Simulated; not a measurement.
# Rh3NiTi4As4, a composed functional: a self-consistent calculation at fixed positions

Program: an electronic-structure code (development build), plane waves with its own PAW datasets. The cell is a crystal's, with a point defect. It was generated, and needn't be a real material.

## Input

Lengths are in Å, energies in eV and positions fractional. Keys for the starting density, mixing and convergence are left out.

```yaml
crystal:
  lattice:
    - [5.966614, -0.048054, -0.046169]
    - [-0.028951, 3.65547, -0.034681]
    - [-0.053851, -0.067144, 7.199261]
  atoms:
    - { symbol: Rh, position: [0.872561, 0.256549, 0.052969] }
    - { symbol: Rh, position: [0.655957, 0.758178, 0.571272] }
    - { symbol: Rh, position: [0.345366, 0.248576, 0.428485] }
    - { symbol: Ni, position: [0.118196, 0.74424, 0.938908] }
    - { symbol: Ti, position: [0.976859, 0.247591, 0.683073] }
    - { symbol: Ti, position: [0.520163, 0.740674, 0.181038] }
    - { symbol: Ti, position: [0.477504, 0.276309, 0.818528] }
    - { symbol: Ti, position: [0.012181, 0.726744, 0.320944] }
    - { symbol: As, position: [0.251595, 0.280518, 0.124388] }
    - { symbol: As, position: [0.259838, 0.76516, 0.620414] }
    - { symbol: As, position: [0.751703, 0.251954, 0.388396] }
    - { symbol: As, position: [0.77112, 0.762662, 0.880341] }
kpoints:
  mp_grid: { grid: [3, 5, 3], shift: [0.5, 0.5, 0.5] }
magnetization:
  spin_polarized: false
scf:
  occupations: { method: fermi_dirac, width: 0.0102 }
  lower_state_search: "off"
hamiltonian:
  pseudopotentials: { kind: paw }
  xc:
    exchange: { pbe: { weight: 1.0, kappa: 0.529, mu: 0.1138 } }
    correlation: pbe
basis:
  ecutwfc: 420
```

## Result

- Free energy: -53828.3519 eV per cell, -4485.6960 eV per atom (its zero depends on the PAW datasets)
- Energy extrapolated to zero smearing: -53828.3510 eV per cell
- Valence electrons: 177
- k-points at the start of the run: 23
- Spin: not polarised

Electrons near each atom are the smooth valence density's integral over a sphere (radii in Å: Rh 1.40, Ni 1.38, Ti 1.40, As 1.40). The spheres may overlap, only waves up to 11 Å⁻¹ are summed, and the values aren't ionic charges.

| Atom | Electrons |
|---|---|
| Rh 1 | 17.06 |
| Rh 2 | 17.00 |
| Rh 3 | 16.98 |
| Ni 4 | 18.47 |
| Ti 5 | 11.32 |
| Ti 6 | 11.22 |
| Ti 7 | 11.15 |
| Ti 8 | 11.30 |
| As 9 | 15.05 |
| As 10 | 14.92 |
| As 11 | 15.03 |
| As 12 | 15.33 |

Long-wave Fourier components of the smooth valence density, as its integral over the cell times exp(-iG·r), in electrons:

| h k l | d, Å | Re | Im |
|---|---|---|---|
| 0 0 1 | 7.198 | 1.72 | 1.67 |
| 1 0 0 | 5.965 | 6.92 | 0.05 |
| 1 0 -1 | 4.628 | 22.6 | -3.14 |
| 1 0 1 | 4.559 | 16.6 | 0.70 |
| 0 1 0 | 3.655 | -3.64 | 2.58 |
| 0 0 2 | 3.599 | 17.2 | 2.79 |
| 0 1 -1 | 3.284 | 16.2 | -0.39 |
| 0 1 1 | 3.234 | -22.7 | 6.35 |
| 1 -1 0 | 3.139 | 0.82 | -0.85 |
| 1 0 -2 | 3.103 | 18.1 | -3.84 |
| 1 1 0 | 3.094 | -1.36 | 5.48 |
| 1 0 2 | 3.061 | -6.52 | 5.78 |
| 2 0 0 | 2.983 | -18.5 | 2.70 |
| 1 -1 1 | 2.886 | 2.10 | -1.45 |

This state isn't known to be the ground state.
